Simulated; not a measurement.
# Tb2Ge2S8Cs2, PBE: a self-consistent calculation at fixed positions

Program: an electronic-structure code (development build), plane waves with its own PAW datasets. The cell is a known structure type with other elements put in, at an estimated volume. It was generated, and needn't be a real material.

## Input

Lengths are in Å, energies in eV and positions fractional. Keys for the starting density, mixing and convergence are left out.

```yaml
crystal:
  lattice:
    - [6.569724, 0.0, 0.0]
    - [0.0, 6.746378, 0.0]
    - [-2.704145, 0.0, 8.326452]
  atoms:
    - { symbol: Tb, position: [0.22959, 0.13737, 0.55137] }
    - { symbol: Tb, position: [0.77041, 0.63737, 0.44863] }
    - { symbol: Ge, position: [0.2207, 0.6024, 0.32269] }
    - { symbol: Ge, position: [0.7793, 0.1024, 0.67731] }
    - { symbol: S, position: [0.0145, 0.872, 0.2949] }
    - { symbol: S, position: [0.9855, 0.372, 0.7051] }
    - { symbol: S, position: [0.0279, 0.8633, 0.7226] }
    - { symbol: S, position: [0.9721, 0.3633, 0.2774] }
    - { symbol: S, position: [0.5793, 0.101, 0.8377] }
    - { symbol: S, position: [0.4207, 0.601, 0.1623] }
    - { symbol: S, position: [0.5685, 0.0412, 0.4259] }
    - { symbol: S, position: [0.4315, 0.5412, 0.5741] }
    - { symbol: Cs, position: [0.2665, 0.117, 0.0638] }
    - { symbol: Cs, position: [0.7335, 0.617, 0.9362] }
kpoints:
  mp_grid: { grid: [3, 3, 2], shift: [0.5, 0.5, 0.0] }
magnetization:
  spin_polarized: false
scf:
  occupations: { method: fermi_dirac, width: 0.0359 }
  lower_state_search: "off"
hamiltonian:
  pseudopotentials: { kind: paw }
  xc: pbe
basis:
  ecutwfc: 420
```

## Result

- Free energy: -47041.0094 eV per cell, -3360.0721 eV per atom (its zero depends on the PAW datasets)
- Energy extrapolated to zero smearing: -47040.9644 eV per cell
- Valence electrons: 132
- k-points at the start of the run: 8
- Spin: not polarised

Electrons near each atom are the smooth valence density's integral over a sphere (radii in Å: Tb 1.40, Ge 1.40, S 1.32, Cs 1.40). The spheres may overlap, only waves up to 11 Å⁻¹ are summed, and the values aren't ionic charges.

| Atom | Electrons |
|---|---|
| Tb 1 | 16.73 |
| Tb 2 | 16.73 |
| Ge 3 | 13.40 |
| Ge 4 | 13.40 |
| S 5 | 5.37 |
| S 6 | 5.37 |
| S 7 | 5.36 |
| S 8 | 5.36 |
| S 9 | 5.36 |
| S 10 | 5.36 |
| S 11 | 5.35 |
| S 12 | 5.35 |
| Cs 13 | 6.72 |
| Cs 14 | 6.72 |

Long-wave Fourier components of the smooth valence density, as its integral over the cell times exp(-iG·r), in electrons:

| h k l | d, Å | Re | Im |
|---|---|---|---|
| 0 0 1 | 8.326 | -39.5 | 0.00 |
| 1 0 0 | 6.248 | 9.28 | 0.00 |
| 1 0 -1 | 5.959 | 9.98 | 0.00 |
| 0 1 1 | 5.242 | 20.4 | 22.3 |
| 0 1 -1 | 5.242 | -20.4 | -22.3 |
| 1 1 0 | 4.584 | -10.9 | -3.69 |
| 1 -1 0 | 4.584 | 10.9 | -3.69 |
| 1 1 -1 | 4.466 | 8.43 | -0.26 |
| 1 -1 -1 | 4.466 | -8.43 | -0.26 |
| 1 0 1 | 4.389 | -23.2 | 0.00 |
| 0 0 2 | 4.163 | 2.74 | 0.00 |
| 1 0 -2 | 4.098 | -2.79 | 0.00 |
| 1 1 1 | 3.679 | 8.84 | 4.34 |
| 1 -1 1 | 3.679 | -8.84 | 4.34 |

This state isn't known to be the ground state.
